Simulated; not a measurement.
# S8CuFeCr4, a composed functional: a self-consistent calculation at fixed positions

Program: an electronic-structure code (development build), plane waves with its own PAW datasets. The cell matches entry 1521718 of the Crystallography Open Database, at 1.047 times its volume per atom.

## Input

Lengths are in Å, energies in eV and positions fractional. Keys for the starting density, mixing and convergence are left out.

```yaml
crystal:
  lattice:
    - [0.0, 5.029969, 5.029969]
    - [5.029969, 0.0, 5.029969]
    - [5.029969, 5.029969, 0.0]
  atoms:
    - { symbol: S, position: [0.6148, 0.6148, 0.6148] }
    - { symbol: S, position: [0.1556, 0.6148, 0.6148] }
    - { symbol: S, position: [0.6148, 0.6148, 0.1556] }
    - { symbol: S, position: [0.6148, 0.1556, 0.6148] }
    - { symbol: S, position: [0.1317, 0.1317, 0.1317] }
    - { symbol: S, position: [0.6049, 0.1317, 0.1317] }
    - { symbol: S, position: [0.1317, 0.1317, 0.6049] }
    - { symbol: S, position: [0.1317, 0.6049, 0.1317] }
    - { symbol: Cu, position: [0.75, 0.75, 0.75] }
    - { symbol: Fe, position: [0.0, 0.0, 0.0] }
    - { symbol: Cr, position: [0.3749, 0.3749, 0.3749] }
    - { symbol: Cr, position: [0.8753, 0.3749, 0.3749] }
    - { symbol: Cr, position: [0.3749, 0.3749, 0.8753] }
    - { symbol: Cr, position: [0.3749, 0.8753, 0.3749] }
kpoints:
  mp_grid: { grid: [3, 3, 3], shift: [0.0, 0.0, 0.0] }
magnetization:
  spin_polarized: false
scf:
  occupations: { method: gaussian, width: 0.0969 }
  lower_state_search: "off"
hamiltonian:
  pseudopotentials: { kind: paw }
  xc: { exchange: r2scan, correlation: pbesol }
basis:
  ecutwfc: 500
```

## Result

- Free energy: -31944.0383 eV per cell, -2281.7170 eV per atom (its zero depends on the PAW datasets)
- Energy extrapolated to zero smearing: -31943.9960 eV per cell
- Valence electrons: 139
- k-points at the start of the run: 4
- Spin: not polarised

Electrons near each atom are the smooth valence density's integral over a sphere (radii in Å: S 1.32, Cu 1.40, Fe 1.40, Cr 1.40). The spheres may overlap, only waves up to 11 Å⁻¹ are summed, and the values aren't ionic charges.

| Atom | Electrons |
|---|---|
| S 1 | 5.43 |
| S 2 | 5.43 |
| S 3 | 5.43 |
| S 4 | 5.43 |
| S 5 | 5.44 |
| S 6 | 5.44 |
| S 7 | 5.44 |
| S 8 | 5.44 |
| Cu 9 | 18.54 |
| Fe 10 | 15.64 |
| Cr 11 | 13.29 |
| Cr 12 | 13.29 |
| Cr 13 | 13.29 |
| Cr 14 | 13.29 |

Long-wave Fourier components of the smooth valence density, as its integral over the cell times exp(-iG·r), in electrons:

| h k l | d, Å | Re | Im |
|---|---|---|---|
| 0 0 1 | 5.808 | -5.18 | -2.01 |
| 0 1 0 | 5.808 | -5.18 | -2.01 |
| 1 0 0 | 5.808 | -5.18 | -2.01 |
| 1 1 1 | 5.808 | -5.18 | 2.01 |
| 0 1 1 | 5.030 | -2.40 | 0.00 |
| 1 0 1 | 5.030 | -2.40 | 0.00 |
| 1 1 0 | 5.030 | -2.40 | 0.00 |
| 0 1 -1 | 3.557 | 28.2 | 0.00 |
| 1 0 -1 | 3.557 | 28.2 | 0.00 |
| 1 1 2 | 3.557 | 28.2 | 0.00 |
| 1 2 1 | 3.557 | 28.2 | 0.00 |
| 1 -1 0 | 3.557 | 28.2 | 0.00 |
| 2 1 1 | 3.557 | 28.2 | 0.00 |
| 0 1 2 | 3.033 | 24.2 | -27.5 |

This state isn't known to be the ground state.
